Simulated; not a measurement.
# Br6BiHg, r2SCANh: a self-consistent calculation at fixed positions

Program: an electronic-structure code (development build), plane waves with its own PAW datasets. The cell is a crystal's, with a point defect. It was generated, and needn't be a real material.

## Input

Lengths are in Å, energies in eV and positions fractional. Keys for the starting density, mixing and convergence are left out.

```yaml
crystal:
  lattice:
    - [3.77061, 6.195304, 0.046601]
    - [3.502951, -6.040429, -0.02155]
    - [2.404761, 0.016818, -6.384442]
  atoms:
    - { symbol: Br, position: [0.203777, 0.187306, 0.76535] }
    - { symbol: Br, position: [0.744983, 0.775983, 0.214969] }
    - { symbol: Br, position: [0.008663, 0.634187, 0.722712] }
    - { symbol: Br, position: [0.400766, 0.053448, 0.235181] }
    - { symbol: Br, position: [0.038937, 0.388092, 0.262253] }
    - { symbol: Br, position: [0.567918, 0.918352, 0.709231] }
    - { symbol: Bi, position: [0.22877, 0.88646, 0.961152] }
    - { symbol: Hg, position: [0.828733, 0.184809, 0.015016] }
kpoints:
  mp_grid: { grid: [2, 2, 2], shift: [0, 0, 0] }
magnetization:
  spin_polarized: false
scf:
  occupations: { method: gaussian, width: 0.1356 }
hamiltonian:
  pseudopotentials: { kind: paw }
  xc: r2scanh
basis:
  ecutwfc: 500
```

## Result

The hybrid ran on the mesh above. Its free energy and density were then corrected to a 3×3×3 mesh, by adding the change that an r2SCAN run showed between the two meshes.

- Free energy: -42995.2872 eV per cell, -5374.4109 eV per atom (its zero depends on the PAW datasets)
- Valence electrons: 77
- k-points at the start of the run: 8
- Spin: not polarised

Electrons near each atom are the smooth valence density's integral over a sphere (radii in Å: Br 1.40, Bi 1.40, Hg 1.40). The spheres may overlap, only waves up to 11 Å⁻¹ are summed, and the values aren't ionic charges.

| Atom | Electrons |
|---|---|
| Br 1 | 6.20 |
| Br 2 | 6.02 |
| Br 3 | 6.04 |
| Br 4 | 6.09 |
| Br 5 | 6.02 |
| Br 6 | 6.04 |
| Bi 7 | 12.79 |
| Hg 8 | 18.42 |

Long-wave Fourier components of the smooth valence density, as its integral over the cell times exp(-iG·r), in electrons:

| h k l | d, Å | Re | Im |
|---|---|---|---|
| 0 0 1 | 6.392 | 29.2 | 1.13 |
| 1 -1 0 | 6.113 | -20.1 | 4.57 |
| 1 0 0 | 6.065 | 12.8 | 0.94 |
| 0 1 0 | 5.841 | 21.0 | -6.01 |
| 1 0 1 | 5.279 | 17.2 | 4.48 |
| 0 1 1 | 5.167 | 10.7 | -5.78 |
| 1 -1 -1 | 4.442 | -16.9 | 3.81 |
| 1 -1 1 | 4.394 | -8.19 | 1.95 |
| 1 0 -1 | 3.851 | 1.29 | 2.92 |
| 0 1 -1 | 3.777 | 17.2 | -9.77 |
| 2 -1 0 | 3.567 | -25.6 | 2.53 |
| 1 1 1 | 3.567 | 19.5 | -5.39 |
| 1 -2 0 | 3.431 | -20.7 | -6.00 |
| 1 1 0 | 3.405 | 1.95 | -8.84 |

This state isn't known to be the ground state.
